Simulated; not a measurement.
# AgIn, PBE: a self-consistent calculation at fixed positions

Program: an electronic-structure code (development build), plane waves with its own PAW datasets. The cell is a known structure type with other elements put in, at an estimated volume. It was generated, and needn't be a real material.

## Input

Lengths are in Å, energies in eV and positions fractional. Keys for the starting density, mixing and convergence are left out.

```yaml
crystal:
  lattice:
    - [1.703069, 2.949795, 0.0]
    - [-1.703069, 2.949795, 0.0]
    - [0.0, -1.96653, 4.149087]
  atoms:
    - { symbol: Ag, position: [0.0, 0.0, 0.0] }
    - { symbol: In, position: [0.5, 0.5, 0.5] }
kpoints:
  mp_grid: { grid: [6, 6, 4], shift: [0.0, 0.0, 0.5] }
magnetization:
  spin_polarized: false
scf:
  occupations: { method: fermi_dirac }
  lower_state_search: "off"
hamiltonian:
  pseudopotentials: { kind: paw }
  xc: pbe
basis:
  ecutwfc: 420
```

## Result

- Free energy: -13188.2538 eV per cell, -6594.1269 eV per atom (its zero depends on the PAW datasets)
- Energy extrapolated to zero smearing: -13188.2383 eV per cell
- Valence electrons: 32
- k-points at the start of the run: 42
- Spin: not polarised

Electrons near each atom are the smooth valence density's integral over a sphere (radii in Å: Ag 1.40, In 1.40). The spheres may overlap, only waves up to 11 Å⁻¹ are summed, and the values aren't ionic charges.

| Atom | Electrons |
|---|---|
| Ag 1 | 18.10 |
| In 2 | 11.49 |

Long-wave Fourier components of the smooth valence density, as its integral over the cell times exp(-iG·r), in electrons:

| h k l | d, Å | Re | Im |
|---|---|---|---|
| 0 0 1 | 4.149 | 5.68 | 0.00 |
| 0 1 0 | 2.870 | 4.95 | 0.00 |
| 1 0 0 | 2.870 | 4.95 | 0.00 |
| 1 1 -1 | 2.870 | 4.95 | 0.00 |
| 0 1 -1 | 2.666 | 18.2 | 0.00 |
| 1 0 -1 | 2.666 | 18.2 | 0.00 |
| 1 1 0 | 2.666 | 18.2 | 0.00 |
| 0 1 1 | 2.141 | 14.3 | 0.00 |
| 1 0 1 | 2.141 | 14.3 | 0.00 |
| 1 1 -2 | 2.141 | 14.3 | 0.00 |
| 0 0 2 | 2.075 | 13.7 | 0.00 |
| 0 1 -2 | 1.903 | 3.36 | 0.00 |
| 1 0 -2 | 1.903 | 3.36 | 0.00 |
| 1 1 1 | 1.903 | 3.37 | 0.00 |

This state isn't known to be the ground state.
